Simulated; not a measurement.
# Si2S4In2, r2SCAN: a self-consistent calculation at fixed positions

Program: an electronic-structure code (development build), plane waves with its own PAW datasets. The cell is a known structure type with other elements put in, then strained and with its atoms displaced. It was generated, and needn't be a real material.

## Input

Lengths are in Å, energies in eV and positions fractional. Keys for the starting density, mixing and convergence are left out.

```yaml
crystal:
  lattice:
    - [3.531439, -0.054838, -0.029239]
    - [-1.81321, 3.152292, 0.018737]
    - [-0.114425, 0.018607, 13.847561]
  atoms:
    - { symbol: Si, position: [0.306641, 0.688588, 0.49943] }
    - { symbol: S, position: [0.951496, 0.992998, 0.337462] }
    - { symbol: S, position: [0.040839, 0.027465, 0.665026] }
    - { symbol: S, position: [0.361168, 0.694915, 0.166902] }
    - { symbol: S, position: [0.32844, 0.68711, 0.828244] }
    - { symbol: Si, position: [0.989178, 0.954626, 0.004595] }
    - { symbol: In, position: [0.691828, 0.296544, 0.247673] }
    - { symbol: In, position: [0.643824, 0.381716, 0.757838] }
kpoints:
  mp_grid: { grid: [6, 6, 2], shift: [0.0, 0.5, 0.0] }
magnetization:
  spin_polarized: false
scf:
  occupations: { method: methfessel_paxton, width: 0.0549 }
  lower_state_search: "off"
hamiltonian:
  pseudopotentials: { kind: paw }
  xc: r2scan
basis:
  ecutwfc: 500
```

## Result

- Free energy: -16118.9406 eV per cell, -2014.8676 eV per atom (its zero depends on the PAW datasets)
- Energy extrapolated to zero smearing: -16118.9405 eV per cell
- Valence electrons: 58
- k-points at the start of the run: 36
- Spin: not polarised

Electrons near each atom are the smooth valence density's integral over a sphere (radii in Å: Si 1.40, S 1.32, In 1.40). The spheres may overlap, only waves up to 11 Å⁻¹ are summed, and the values aren't ionic charges.

| Atom | Electrons |
|---|---|
| Si 1 | 2.53 |
| S 2 | 5.67 |
| S 3 | 5.62 |
| S 4 | 5.72 |
| S 5 | 5.81 |
| Si 6 | 2.55 |
| In 7 | 12.20 |
| In 8 | 12.25 |

Long-wave Fourier components of the smooth valence density, as its integral over the cell times exp(-iG·r), in electrons:

| h k l | d, Å | Re | Im |
|---|---|---|---|
| 0 0 1 | 13.846 | 0.45 | 0.01 |
| 0 0 2 | 6.923 | -26.9 | 0.54 |
| 0 0 3 | 4.615 | -1.79 | -0.70 |
| 0 0 4 | 3.462 | 12.9 | -1.35 |
| 0 1 0 | 3.124 | -3.86 | -6.61 |
| 1 -1 0 | 3.114 | -4.20 | -6.91 |
| 1 -1 -1 | 3.049 | -6.73 | -4.54 |
| 0 1 1 | 3.049 | -4.49 | -1.89 |
| 0 1 -1 | 3.046 | -1.24 | 5.29 |
| 1 0 0 | 3.034 | -4.70 | 7.96 |
| 1 -1 1 | 3.028 | 1.12 | 5.79 |
| 1 0 -1 | 2.971 | -5.86 | 0.64 |
| 1 0 1 | 2.955 | -0.47 | -2.47 |
| 1 -1 -2 | 2.857 | 5.63 | 9.70 |

This state isn't known to be the ground state.
